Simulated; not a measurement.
# Dy2As2, r2SCAN: a self-consistent calculation at fixed positions

Program: an electronic-structure code (development build), plane waves with its own PAW datasets. The cell matches entry 9008623 of the Crystallography Open Database, at 1.045 times its volume per atom.

## Input

Lengths are in Å, energies in eV and positions fractional. Keys for the starting density, mixing and convergence are left out.

```yaml
crystal:
  lattice:
    - [2.93238908, 2.93238908, 5.86477816]
    - [-2.93238908, 2.93238908, 0.0]
    - [2.93238908, 2.93238908, 0.0]
  atoms:
    - { symbol: Dy, position: [0.0, 0.0, 0.0], spin: 5.0 }
    - { symbol: Dy, position: [0.5, 0.5, 0.0], spin: -5.0 }
    - { symbol: As, position: [0.0, 0.5, 0.5], spin: 0.0 }
    - { symbol: As, position: [0.5, 0.0, 0.5], spin: 0.0 }
kpoints:
  mp_grid: { grid: [3, 4, 5], shift: [0.0, 0.5, 0.0] }
magnetization:
  spin_polarized: true
scf:
  occupations: { method: fermi_dirac }
hamiltonian:
  pseudopotentials: { kind: paw }
  xc: r2scan
basis:
  ecutwfc: 500
```

## Result

- Free energy: -30972.4487 eV per cell, -7743.1122 eV per atom (its zero depends on the PAW datasets)
- Energy extrapolated to zero smearing: -30972.4259 eV per cell
- Valence electrons: 70
- k-points at the start of the run: 30 (the crystal's symmetry wasn't imposed)
- Spin: collinear
- Total spin moment of the cell: about 0.0 μB

Electrons near each atom are the smooth valence density's integral over a sphere (radii in Å: Dy 1.40, As 1.40). The spheres may overlap, only waves up to 11 Å⁻¹ are summed, and the values aren't ionic charges. The spin moments are the program's own, from other spheres that don't overlap.

| Atom | Electrons | Spin moment, μB |
|---|---|---|
| Dy 1 | 17.69 | 4.90 |
| Dy 2 | 17.69 | -4.90 |
| As 3 | 14.29 | -0.01 |
| As 4 | 14.29 | 0.01 |

Long-wave Fourier components of the smooth valence density, as its integral over the cell times exp(-iG·r), in electrons:

| h k l | d, Å | Re | Im |
|---|---|---|---|
| 1 1 0 | 3.386 | 5.17 | 0.00 |
| 1 -1 0 | 3.386 | 5.17 | 0.00 |
| 2 0 1 | 3.386 | 5.18 | 0.00 |
| 0 0 1 | 3.386 | 5.15 | 0.00 |
| 1 1 1 | 2.932 | 44.5 | 0.00 |
| 1 -1 1 | 2.932 | 44.5 | 0.00 |
| 2 0 0 | 2.932 | 44.6 | 0.00 |
| 3 1 1 | 2.074 | 32.6 | 0.00 |
| 3 -1 1 | 2.074 | 32.6 | 0.00 |
| 0 2 0 | 2.074 | 32.6 | 0.00 |
| 2 0 2 | 2.074 | 32.7 | 0.00 |
| 1 1 -1 | 2.074 | 32.6 | 0.00 |
| 1 -1 -1 | 2.074 | 32.6 | 0.00 |
| 0 2 1 | 1.768 | 2.18 | 0.00 |

This state isn't known to be the ground state. An open f shell has many self-consistent states, and a run often ends in a higher one.
